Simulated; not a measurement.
# SnSe, revPBE: a self-consistent calculation at fixed positions

Program: an electronic-structure code (development build), plane waves with its own PAW datasets. The cell matches entry 9008725 of the Crystallography Open Database, at 1.028 times its volume per atom.

## Input

Lengths are in Å, energies in eV and positions fractional. Keys for the starting density, mixing and convergence are left out.

```yaml
crystal:
  lattice:
    - [0.0, 3.03802239, 3.03802239]
    - [3.03802239, 0.0, 3.03802239]
    - [3.03802239, 3.03802239, 0.0]
  atoms:
    - { symbol: Sn, position: [0.0, 0.0, 0.0] }
    - { symbol: Se, position: [0.5, 0.5, 0.5] }
kpoints:
  mp_grid: { grid: [5, 5, 5], shift: [0.0, 0.0, 0.0] }
magnetization:
  spin_polarized: false
scf:
  occupations: { method: fermi_dirac, width: 0.0152 }
  lower_state_search: "off"
hamiltonian:
  pseudopotentials: { kind: paw }
  xc: revpbe
basis:
  ecutwfc: 420
```

## Result

- Free energy: -11504.5682 eV per cell, -5752.2841 eV per atom (its zero depends on the PAW datasets)
- Energy extrapolated to zero smearing: -11504.5682 eV per cell
- Valence electrons: 30
- k-points at the start of the run: 10
- Spin: not polarised

Electrons near each atom are the smooth valence density's integral over a sphere (radii in Å: Sn 1.40, Se 1.40). The spheres may overlap, only waves up to 11 Å⁻¹ are summed, and the values aren't ionic charges.

| Atom | Electrons |
|---|---|
| Sn 1 | 11.98 |
| Se 2 | 14.92 |

Long-wave Fourier components of the smooth valence density, as its integral over the cell times exp(-iG·r), in electrons:

| h k l | d, Å | Re | Im |
|---|---|---|---|
| 0 0 1 | 3.508 | -2.82 | 0.00 |
| 0 1 0 | 3.508 | -2.82 | 0.00 |
| 1 0 0 | 3.508 | -2.82 | 0.00 |
| 1 1 1 | 3.508 | -2.82 | 0.00 |
| 0 1 1 | 3.038 | 19.2 | 0.00 |
| 1 0 1 | 3.038 | 19.2 | 0.00 |
| 1 1 0 | 3.038 | 19.2 | 0.00 |
| 0 1 -1 | 2.148 | 14.1 | 0.00 |
| 1 0 -1 | 2.148 | 14.1 | 0.00 |
| 1 1 2 | 2.148 | 14.1 | 0.00 |
| 1 2 1 | 2.148 | 14.1 | 0.00 |
| 1 -1 0 | 2.148 | 14.1 | 0.00 |
| 2 1 1 | 2.148 | 14.1 | 0.00 |
| 0 1 2 | 1.832 | -2.41 | 0.00 |

This state isn't known to be the ground state.
